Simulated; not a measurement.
# IrS2, HSE06: a self-consistent calculation at fixed positions

Program: an electronic-structure code (development build), plane waves with its own PAW datasets. The cell is a known structure type with other elements put in, at an estimated volume. It was generated, and needn't be a real material.

## Input

Lengths are in Å, energies in eV and positions fractional. Keys for the starting density, mixing and convergence are left out.

```yaml
crystal:
  lattice:
    - [3.139665, 1.926469, 0.0]
    - [3.139665, -1.926469, 0.0]
    - [0.002933, 0.0, -4.425214]
  atoms:
    - { symbol: Ir, position: [0.0, 0.0, 0.0] }
    - { symbol: S, position: [0.68935, 0.68935, 0.71167] }
    - { symbol: S, position: [0.31065, 0.31065, 0.28833] }
kpoints:
  mp_grid: { grid: [3, 3, 2], shift: [0, 0, 0] }
magnetization:
  spin_polarized: false
scf:
  occupations: { method: gaussian, width: 0.0712 }
hamiltonian:
  pseudopotentials: { kind: paw }
  xc: hse06
basis:
  ecutwfc: 420
```

## Result

The hybrid ran on the mesh above. Its free energy and density were then corrected to a 6×6×4 mesh, by adding the change that a PBE run showed between the two meshes.

- Free energy: -13741.8656 eV per cell, -4580.6219 eV per atom (its zero depends on the PAW datasets)
- Valence electrons: 29
- k-points at the start of the run: 8
- Spin: not polarised

Electrons near each atom are the smooth valence density's integral over a sphere (radii in Å: Ir 1.40, S 1.32). The spheres may overlap, only waves up to 11 Å⁻¹ are summed, and the values aren't ionic charges.

| Atom | Electrons |
|---|---|
| Ir 1 | 15.93 |
| S 2 | 5.26 |
| S 3 | 5.26 |

Long-wave Fourier components of the smooth valence density, as the integral over the cell of the density times exp(-iG·r), in electrons:

| h k l | d, Å | Re | Im |
|---|---|---|---|
| 0 0 1 | 4.425 | 11.1 | 0.00 |
| 0 1 0 | 3.284 | 8.59 | 0.00 |
| 1 0 0 | 3.284 | 8.59 | 0.00 |
| 1 1 0 | 3.140 | 6.41 | 0.00 |
| 0 1 1 | 2.638 | 5.43 | 0.00 |
| 1 0 1 | 2.638 | 5.43 | 0.00 |
| 0 1 -1 | 2.637 | 12.5 | 0.00 |
| 1 0 -1 | 2.637 | 12.5 | 0.00 |
| 1 1 1 | 2.561 | 11.2 | 0.00 |
| 1 1 -1 | 2.560 | 6.47 | 0.00 |
| 0 0 2 | 2.213 | 4.63 | 0.00 |
| 1 -1 0 | 1.927 | 6.63 | 0.00 |
| 1 2 0 | 1.839 | 5.64 | 0.00 |
| 2 1 0 | 1.839 | 5.64 | 0.00 |

This state isn't known to be the ground state.
